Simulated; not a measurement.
# Ce2Zn10, PBE: a self-consistent calculation at fixed positions

Program: an electronic-structure code (development build), plane waves with its own PAW datasets. The cell is strained, with displaced atoms. It was generated, and needn't be a real material.

## Input

Lengths are in Å, energies in eV and positions fractional. Keys for the starting density, mixing and convergence are left out.

```yaml
crystal:
  lattice:
    - [5.352419, 0.019352, -0.017326]
    - [-2.673106, 4.781983, 4.282196]
    - [2.645793, -4.837566, 4.32594]
  atoms:
    - { symbol: Ce, position: [0.95918, 0.965363, 8.3e-05] }
    - { symbol: Ce, position: [0.018769, 0.520696, 0.535638] }
    - { symbol: Zn, position: [0.350888, 0.818218, 0.140417] }
    - { symbol: Zn, position: [0.32723, 0.348411, 0.6938] }
    - { symbol: Zn, position: [0.6501, 0.648132, 0.349154] }
    - { symbol: Zn, position: [0.695804, 0.17713, 0.82287] }
    - { symbol: Zn, position: [0.516233, 0.235936, 0.218119] }
    - { symbol: Zn, position: [0.484682, 0.763149, 0.750866] }
    - { symbol: Zn, position: [0.449599, 0.49744, 0.970454] }
    - { symbol: Zn, position: [0.522091, 0.027657, 0.501388] }
    - { symbol: Zn, position: [0.03793, 0.500387, 0.979837] }
    - { symbol: Zn, position: [0.948976, 0.995764, 0.493089] }
kpoints:
  mp_grid: { grid: [4, 3, 3], shift: [0.0, 0.5, 0.5] }
magnetization:
  spin_polarized: false
scf:
  occupations: { method: fermi_dirac }
  lower_state_search: "off"
hamiltonian:
  pseudopotentials: { kind: paw }
  xc: pbe
basis:
  ecutwfc: 420
```

## Result

- Free energy: -46342.3647 eV per cell, -3861.8637 eV per atom (its zero depends on the PAW datasets)
- Energy extrapolated to zero smearing: -46342.0955 eV per cell
- Valence electrons: 144
- k-points at the start of the run: 19
- Spin: not polarised

Electrons near each atom are the smooth valence density's integral over a sphere (radii in Å: Ce 1.40, Zn 1.40). The spheres may overlap, only waves up to 11 Å⁻¹ are summed, and the values aren't ionic charges.

| Atom | Electrons |
|---|---|
| Ce 1 | 9.30 |
| Ce 2 | 9.30 |
| Zn 3 | 11.44 |
| Zn 4 | 11.57 |
| Zn 5 | 11.28 |
| Zn 6 | 11.42 |
| Zn 7 | 11.20 |
| Zn 8 | 11.50 |
| Zn 9 | 11.67 |
| Zn 10 | 11.32 |
| Zn 11 | 11.61 |
| Zn 12 | 11.35 |

Long-wave Fourier components of the smooth valence density, as its integral over the cell times exp(-iG·r), in electrons:

| h k l | d, Å | Re | Im |
|---|---|---|---|
| 0 0 1 | 6.461 | 3.84 | 8.12 |
| 0 1 0 | 6.380 | -1.94 | 1.54 |
| 0 1 -1 | 4.819 | -24.2 | 5.29 |
| 1 0 0 | 4.693 | -25.4 | 0.82 |
| 1 -1 1 | 4.665 | -26.4 | 0.83 |
| 1 -1 0 | 4.558 | -4.14 | 12.7 |
| 1 0 1 | 4.532 | 1.87 | -7.22 |
| 0 1 1 | 4.304 | -5.88 | -4.90 |
| 1 0 -1 | 3.333 | -4.33 | -10.9 |
| 1 -1 2 | 3.303 | -3.08 | 13.4 |
| 1 1 0 | 3.300 | 3.36 | 12.6 |
| 1 -2 1 | 3.291 | 1.55 | -6.67 |
| 0 0 2 | 3.231 | 10.5 | 1.40 |
| 1 -1 -1 | 3.191 | 10.6 | 3.41 |

This state isn't known to be the ground state.
